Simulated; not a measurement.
# La2O2F2, a composed functional: a self-consistent calculation at fixed positions

Program: an electronic-structure code (development build), plane waves with its own PAW datasets. The cell is a known structure type with other elements put in, at an estimated volume, with no exact symmetry. It was generated, and needn't be a real material.

## Input

Lengths are in Å, energies in eV and positions fractional. Keys for the starting density, mixing and convergence are left out.

```yaml
crystal:
  lattice:
    - [4.1584799, -0.08298659, 0.04549078]
    - [-2.15110858, 3.32165088, -0.05339512]
    - [-2.02753854, 1.07601693, 6.90709512]
  atoms:
    - { symbol: La, position: [0.238032, 0.694166, 0.737953] }
    - { symbol: La, position: [0.728031, 0.18457, 0.290095] }
    - { symbol: O, position: [0.460419, 0.724753, 0.113956] }
    - { symbol: O, position: [0.646133, 0.387113, 0.880084] }
    - { symbol: F, position: [0.083178, 0.800918, 0.350159] }
    - { symbol: F, position: [0.890479, 0.110668, 0.64465] }
kpoints:
  mp_grid: { grid: [5, 6, 3], shift: [0.5, 0.5, 0.5] }
magnetization:
  spin_polarized: false
scf:
  occupations: { method: fermi_dirac }
  lower_state_search: "off"
hamiltonian:
  pseudopotentials: { kind: paw }
  xc: { exchange: { b88: 0.12, rpw86: 0.88 }, correlation: lda }
basis:
  ecutwfc: 420
```

## Result

- Free energy: -15553.1302 eV per cell, -2592.1884 eV per atom (its zero depends on the PAW datasets)
- Energy extrapolated to zero smearing: -15553.1301 eV per cell
- Valence electrons: 48
- k-points at the start of the run: 45
- Spin: not polarised

Electrons near each atom are the smooth valence density's integral over a sphere (radii in Å: La 1.40, O 0.95, F 0.96). The spheres may overlap, only waves up to 11 Å⁻¹ are summed, and the values aren't ionic charges.

| Atom | Electrons |
|---|---|
| La 1 | 8.33 |
| La 2 | 8.50 |
| O 3 | 5.69 |
| O 4 | 5.64 |
| F 5 | 6.85 |
| F 6 | 6.85 |

Long-wave Fourier components of the smooth valence density, as its integral over the cell times exp(-iG·r), in electrons:

| h k l | d, Å | Re | Im |
|---|---|---|---|
| 0 0 1 | 6.938 | -2.03 | 0.28 |
| 1 -1 -1 | 3.509 | 3.64 | -2.35 |
| 0 0 2 | 3.469 | -11.8 | 1.63 |
| 1 -1 0 | 3.412 | -10.4 | 2.68 |
| 1 0 0 | 3.404 | 1.43 | 3.55 |
| 1 0 -1 | 3.262 | -11.7 | -0.98 |
| 0 1 0 | 3.246 | 2.02 | 3.54 |
| 0 1 1 | 3.111 | -2.81 | -2.13 |
| 1 -1 -2 | 2.910 | -11.9 | 1.84 |
| 1 0 1 | 2.884 | -11.1 | 1.86 |
| 0 1 -1 | 2.795 | -11.7 | 3.51 |
| 1 -1 1 | 2.751 | -1.53 | 1.23 |
| 1 0 -2 | 2.643 | -1.79 | -1.16 |
| 0 1 2 | 2.554 | -0.81 | -4.58 |

This state isn't known to be the ground state.
